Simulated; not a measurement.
# Cu4Cs4O4, PBE: a self-consistent calculation at fixed positions

Program: an electronic-structure code (development build), plane waves with its own PAW datasets. The cell is a known structure type with other elements put in, at an estimated volume. It was generated, and needn't be a real material.

## Input

Lengths are in Å, energies in eV and positions fractional. Keys for the starting density, mixing and convergence are left out.

```yaml
crystal:
  lattice:
    - [0.0, 0.0, 5.845372]
    - [4.797892, -4.797892, 2.922686]
    - [4.797892, 4.797892, -2.922686]
  atoms:
    - { symbol: Cu, position: [0.1354, 0.0, 0.2708] }
    - { symbol: Cu, position: [0.1354, 0.7292, 0.0] }
    - { symbol: Cu, position: [0.8646, 0.0, 0.7292] }
    - { symbol: Cu, position: [0.8646, 0.2708, 0.0] }
    - { symbol: Cs, position: [0.1923, 0.3077, 0.6923] }
    - { symbol: Cs, position: [0.5, 0.3077, 0.3077] }
    - { symbol: Cs, position: [0.8077, 0.6923, 0.3077] }
    - { symbol: Cs, position: [0.5, 0.6923, 0.6923] }
    - { symbol: O, position: [0.0, 0.2697, 0.2697] }
    - { symbol: O, position: [0.2697, 0.7303, 0.2697] }
    - { symbol: O, position: [0.0, 0.7303, 0.7303] }
    - { symbol: O, position: [0.7303, 0.2697, 0.7303] }
kpoints:
  mp_grid: { grid: [4, 3, 3], shift: [0.5, 0.0, 0.0] }
magnetization:
  spin_polarized: false
scf:
  occupations: { method: gaussian, width: 0.0107 }
  lower_state_search: "off"
hamiltonian:
  pseudopotentials: { kind: paw }
  xc: pbe
basis:
  ecutwfc: 420
```

## Result

- Free energy: -51454.4460 eV per cell, -4287.8705 eV per atom (its zero depends on the PAW datasets)
- Energy extrapolated to zero smearing: -51454.4460 eV per cell
- Valence electrons: 136
- k-points at the start of the run: 12
- Spin: not polarised

Electrons near each atom are the smooth valence density's integral over a sphere (radii in Å: Cu 1.40, Cs 1.40, O 0.95). The spheres may overlap, only waves up to 11 Å⁻¹ are summed, and the values aren't ionic charges.

| Atom | Electrons |
|---|---|
| Cu 1 | 19.14 |
| Cu 2 | 19.14 |
| Cu 3 | 19.14 |
| Cu 4 | 19.14 |
| Cs 5 | 6.72 |
| Cs 6 | 6.72 |
| Cs 7 | 6.72 |
| Cs 8 | 6.72 |
| O 9 | 5.67 |
| O 10 | 5.67 |
| O 11 | 5.67 |
| O 12 | 5.67 |

Long-wave Fourier components of the smooth valence density, as the integral over the cell of the density times exp(-iG·r), in electrons:

| h k l | d, Å | Re | Im |
|---|---|---|---|
| 0 1 0 | 6.785 | 18.2 | 0.00 |
| 0 0 1 | 6.785 | 18.2 | 0.00 |
| 1 0 0 | 4.992 | 47.3 | 0.00 |
| 1 0 -1 | 4.992 | 47.3 | 0.00 |
| 1 1 0 | 4.992 | 47.3 | 0.00 |
| 1 1 -1 | 4.992 | 47.3 | 0.00 |
| 0 1 1 | 4.798 | -5.71 | 0.00 |
| 0 1 -1 | 4.798 | -5.71 | 0.00 |
| 1 1 1 | 3.459 | -7.45 | 0.00 |
| 1 2 0 | 3.459 | -7.45 | 0.00 |
| 1 -1 -1 | 3.459 | -7.45 | 0.00 |
| 1 0 1 | 3.459 | -7.45 | 0.00 |
| 1 0 -2 | 3.459 | -7.45 | 0.00 |
| 1 1 -2 | 3.459 | -7.45 | 0.00 |

This state isn't known to be the ground state.
